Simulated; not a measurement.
# Sc3CeBr2, r2SCAN: a self-consistent calculation at fixed positions

Program: an electronic-structure code (development build), plane waves with its own PAW datasets. The cell is a known structure type with other elements put in, at an estimated volume. It was generated, and needn't be a real material.

## Input

Lengths are in Å, energies in eV and positions fractional. Keys for the starting density, mixing and convergence are left out.

```yaml
crystal:
  lattice:
    - [2.459799, 4.260493, 0.0]
    - [-2.459799, 4.260493, 0.0]
    - [0.0, 0.0, 7.862103]
  atoms:
    - { symbol: Sc, position: [0.3333, 0.3334, 0.647] }
    - { symbol: Sc, position: [0.6667, 0.6666, 0.353] }
    - { symbol: Sc, position: [0.0, 0.0, 0.5] }
    - { symbol: Ce, position: [0.0, 0.0, 0.0] }
    - { symbol: Br, position: [0.3333, 0.3334, 0.25328] }
    - { symbol: Br, position: [0.6667, 0.6666, 0.74672] }
kpoints:
  mp_grid: { grid: [4, 4, 3], shift: [0.0, 0.0, 0.5] }
magnetization:
  spin_polarized: false
scf:
  occupations: { method: gaussian, width: 0.1545 }
  lower_state_search: standard
hamiltonian:
  pseudopotentials: { kind: paw }
  xc: r2scan
total_charge: -1
basis:
  ecutwfc: 500
```

## Result

- Free energy: -18587.4697 eV per cell, -3097.9116 eV per atom (its zero depends on the PAW datasets)
- Energy extrapolated to zero smearing: -18587.3749 eV per cell
- Valence electrons: 60
- k-points at the start of the run: 17
- Spin: not polarised

Electrons near each atom are the smooth valence density's integral over a sphere (radii in Å: Sc 1.40, Ce 1.40, Br 1.40). The spheres may overlap, only waves up to 11 Å⁻¹ are summed, and the values aren't ionic charges.

| Atom | Electrons |
|---|---|
| Sc 1 | 9.55 |
| Sc 2 | 9.55 |
| Sc 3 | 9.65 |
| Ce 4 | 9.31 |
| Br 5 | 6.14 |
| Br 6 | 6.14 |

Long-wave Fourier components of the smooth valence density, as its integral over the cell times exp(-iG·r), in electrons:

| h k l | d, Å | Re | Im |
|---|---|---|---|
| 0 0 1 | 7.862 | -12.0 | 0.00 |
| 0 1 0 | 4.261 | 2.68 | 0.00 |
| 1 0 0 | 4.261 | 2.69 | 0.00 |
| 1 1 0 | 4.261 | 2.69 | 0.00 |
| 0 0 2 | 3.931 | 1.96 | 0.00 |
| 0 1 1 | 3.746 | 6.87 | 0.00 |
| 0 1 -1 | 3.746 | -0.24 | 0.00 |
| 1 0 1 | 3.746 | 6.87 | 0.00 |
| 1 0 -1 | 3.746 | -0.24 | 0.00 |
| 1 1 1 | 3.746 | -0.24 | 0.00 |
| 1 1 -1 | 3.746 | 6.87 | 0.00 |
| 0 1 2 | 2.889 | 4.58 | 0.00 |
| 0 1 -2 | 2.889 | 24.5 | 0.00 |
| 1 0 2 | 2.889 | 4.57 | 0.00 |

This state isn't known to be the ground state.
